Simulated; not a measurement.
# NiSn2, PBE: a self-consistent calculation at fixed positions

Program: an electronic-structure code (development build), plane waves with its own PAW datasets. The cell is a known structure type with other elements put in, at an estimated volume. It was generated, and needn't be a real material.

## Input

Lengths are in Å, energies in eV and positions fractional. Keys for the starting density, mixing and convergence are left out.

```yaml
crystal:
  lattice:
    - [3.611046, 0.0, 0.0]
    - [-1.805523, 3.127262, 0.0]
    - [0.0, 0.0, 5.95466]
  atoms:
    - { symbol: Ni, position: [0.0, 0.0, 0.0] }
    - { symbol: Sn, position: [0.6667, 0.3333, 0.2381] }
    - { symbol: Sn, position: [0.3333, 0.6667, 0.7619] }
kpoints:
  mp_grid: { grid: [6, 6, 3], shift: [0.0, 0.0, 0.5] }
magnetization:
  spin_polarized: false
scf:
  occupations: { method: gaussian, width: 0.1268 }
  lower_state_search: "off"
hamiltonian:
  pseudopotentials: { kind: paw }
  xc: pbe
basis:
  ecutwfc: 420
```

## Result

- Free energy: -17887.9796 eV per cell, -5962.6599 eV per atom (its zero depends on the PAW datasets)
- Energy extrapolated to zero smearing: -17887.9727 eV per cell
- Valence electrons: 46
- k-points at the start of the run: 34
- Spin: not polarised

Electrons near each atom are the smooth valence density's integral over a sphere (radii in Å: Ni 1.38, Sn 1.40). The spheres may overlap, only waves up to 11 Å⁻¹ are summed, and the values aren't ionic charges.

| Atom | Electrons |
|---|---|
| Ni 1 | 17.98 |
| Sn 2 | 12.28 |
| Sn 3 | 12.28 |

Long-wave Fourier components of the smooth valence density, as its integral over the cell times exp(-iG·r), in electrons:

| h k l | d, Å | Re | Im |
|---|---|---|---|
| 0 0 1 | 5.955 | 18.4 | 0.00 |
| 1 0 0 | 3.127 | 5.54 | 0.00 |
| 0 1 0 | 3.127 | 5.54 | 0.00 |
| 1 -1 0 | 3.127 | 5.53 | 0.00 |
| 0 0 2 | 2.977 | -2.34 | 0.00 |
| 1 0 1 | 2.769 | 25.5 | 0.00 |
| 1 0 -1 | 2.769 | -0.53 | 0.00 |
| 0 1 1 | 2.769 | -0.53 | 0.00 |
| 0 1 -1 | 2.769 | 25.5 | 0.00 |
| 1 -1 1 | 2.769 | -0.52 | 0.00 |
| 1 -1 -1 | 2.769 | 25.5 | 0.00 |
| 0 1 2 | 2.156 | 15.3 | 0.00 |
| 0 1 -2 | 2.156 | 18.2 | 0.00 |
| 1 0 2 | 2.156 | 18.2 | 0.00 |

This state isn't known to be the ground state.
